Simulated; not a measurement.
# Mn10Br4, LDA: a self-consistent calculation at fixed positions

Program: an electronic-structure code (development build), plane waves with its own PAW datasets. The cell is a known structure type with other elements put in, at an estimated volume. It was generated, and needn't be a real material.

## Input

Lengths are in Å, energies in eV and positions fractional. Keys for the starting density, mixing and convergence are left out.

```yaml
crystal:
  lattice:
    - [0.0, 5.419818, 0.0]
    - [6.896726, -2.709909, 0.0]
    - [0.80899, 0.0, -5.968512]
  atoms:
    - { symbol: Mn, position: [0.192, 0.198, 0.564] }
    - { symbol: Mn, position: [0.994, 0.802, 0.936] }
    - { symbol: Mn, position: [0.808, 0.802, 0.436] }
    - { symbol: Mn, position: [0.006, 0.198, 0.064] }
    - { symbol: Mn, position: [0.818, 0.444, 0.7] }
    - { symbol: Mn, position: [0.374, 0.556, 0.8] }
    - { symbol: Mn, position: [0.182, 0.556, 0.3] }
    - { symbol: Mn, position: [0.626, 0.444, 0.2] }
    - { symbol: Mn, position: [0.591, 0.0, 0.75] }
    - { symbol: Mn, position: [0.409, 0.0, 0.25] }
    - { symbol: Br, position: [0.4163, 0.2246, 0.9257] }
    - { symbol: Br, position: [0.1917, 0.7754, 0.5743] }
    - { symbol: Br, position: [0.5837, 0.7754, 0.0743] }
    - { symbol: Br, position: [0.8083, 0.2246, 0.4257] }
kpoints:
  mp_grid: { grid: [4, 3, 3], shift: [0.0, 0.5, 0.0] }
magnetization:
  spin_polarized: false
scf:
  occupations: { method: cold, width: 0.0218 }
  lower_state_search: "off"
hamiltonian:
  pseudopotentials: { kind: paw }
  xc: lda
basis:
  ecutwfc: 420
```

## Result

- Free energy: -49167.1634 eV per cell, -3511.9402 eV per atom (its zero depends on the PAW datasets)
- Energy extrapolated to zero smearing: -49167.1630 eV per cell
- Valence electrons: 178
- k-points at the start of the run: 19
- Spin: not polarised

Electrons near each atom are the smooth valence density's integral over a sphere (radii in Å: Mn 1.40, Br 1.40). The spheres may overlap, only waves up to 11 Å⁻¹ are summed, and the values aren't ionic charges.

| Atom | Electrons |
|---|---|
| Mn 1 | 14.35 |
| Mn 2 | 14.35 |
| Mn 3 | 14.35 |
| Mn 4 | 14.35 |
| Mn 5 | 14.38 |
| Mn 6 | 14.38 |
| Mn 7 | 14.38 |
| Mn 8 | 14.38 |
| Mn 9 | 14.59 |
| Mn 10 | 14.59 |
| Br 11 | 6.55 |
| Br 12 | 6.55 |
| Br 13 | 6.55 |
| Br 14 | 6.55 |

Long-wave Fourier components of the smooth valence density, as its integral over the cell times exp(-iG·r), in electrons:

| h k l | d, Å | Re | Im |
|---|---|---|---|
| 0 1 0 | 6.834 | -2.90 | 0.00 |
| 1 0 0 | 5.038 | 0.96 | 0.00 |
| 1 -1 0 | 5.038 | 0.96 | 0.00 |
| 1 0 1 | 3.947 | -6.78 | 0.00 |
| 1 -1 -1 | 3.947 | 6.78 | 0.00 |
| 1 0 -1 | 3.759 | 1.73 | 0.00 |
| 1 -1 1 | 3.759 | -1.73 | 0.00 |
| 1 1 0 | 3.488 | -8.98 | 0.00 |
| 1 -2 0 | 3.488 | -8.98 | 0.00 |
| 0 2 0 | 3.417 | 8.41 | 0.00 |
| 1 1 1 | 3.156 | 13.4 | 0.00 |
| 1 -2 -1 | 3.156 | -13.4 | 0.00 |
| 0 0 2 | 2.984 | -19.1 | 0.00 |
| 1 1 -1 | 2.885 | 23.1 | 0.00 |

This state isn't known to be the ground state.
